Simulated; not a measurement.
# Y2Sn2Ge2, r2SCAN: a self-consistent calculation at fixed positions

Program: an electronic-structure code (development build), plane waves with its own PAW datasets. The cell is a known structure type with other elements put in, then strained and with its atoms displaced. It was generated, and needn't be a real material.

## Input

Lengths are in Å, energies in eV and positions fractional. Keys for the starting density, mixing and convergence are left out.

```yaml
crystal:
  lattice:
    - [3.966315, -0.008634, 0.008702]
    - [-0.008634, 3.888826, -0.004904]
    - [0.01785, -0.010059, 8.095637]
  atoms:
    - { symbol: "Y", position: [0.240378, 0.257246, 0.677953] }
    - { symbol: "Y", position: [0.673767, 0.792595, 0.330506] }
    - { symbol: Sn, position: [0.265496, 0.311481, 0.030218] }
    - { symbol: Sn, position: [0.805904, 0.796622, 0.976539] }
    - { symbol: Ge, position: [0.217452, 0.32413, 0.335426] }
    - { symbol: Ge, position: [0.82365, 0.691965, 0.645434] }
kpoints:
  mp_grid: { grid: [5, 5, 3], shift: [0.5, 0.5, 0.5] }
magnetization:
  spin_polarized: false
scf:
  occupations: { method: methfessel_paxton, width: 0.015 }
  lower_state_search: "off"
hamiltonian:
  pseudopotentials: { kind: paw }
  xc: r2scan
basis:
  ecutwfc: 500
```

## Result

- Free energy: -28402.7181 eV per cell, -4733.7863 eV per atom (its zero depends on the PAW datasets)
- Energy extrapolated to zero smearing: -28402.7181 eV per cell
- Valence electrons: 78
- k-points at the start of the run: 38
- Spin: not polarised

Electrons near each atom are the smooth valence density's integral over a sphere (radii in Å: Y 1.40, Sn 1.40, Ge 1.40). The spheres may overlap, only waves up to 11 Å⁻¹ are summed, and the values aren't ionic charges.

| Atom | Electrons |
|---|---|
| Y 1 | 9.17 |
| Y 2 | 9.12 |
| Sn 3 | 12.60 |
| Sn 4 | 12.54 |
| Ge 5 | 13.42 |
| Ge 6 | 13.40 |

Long-wave Fourier components of the smooth valence density, as its integral over the cell times exp(-iG·r), in electrons:

| h k l | d, Å | Re | Im |
|---|---|---|---|
| 0 0 1 | 8.096 | 1.38 | -1.18 |
| 0 0 2 | 4.048 | 2.74 | -1.37 |
| 1 0 0 | 3.966 | 6.97 | -2.28 |
| 0 1 0 | 3.889 | -8.36 | 0.52 |
| 1 0 1 | 3.568 | -9.55 | 4.55 |
| 1 0 -1 | 3.556 | 8.57 | -6.33 |
| 0 1 -1 | 3.509 | 11.4 | -1.51 |
| 0 1 1 | 3.502 | -4.79 | -0.60 |
| 1 0 2 | 2.839 | 4.66 | -0.74 |
| 1 0 -2 | 2.827 | -2.95 | 6.30 |
| 0 1 -2 | 2.808 | -1.54 | 0.21 |
| 0 1 2 | 2.801 | 5.11 | 5.20 |
| 1 -1 0 | 2.783 | 36.7 | 4.37 |
| 1 1 0 | 2.771 | -40.3 | 10.4 |

This state isn't known to be the ground state.
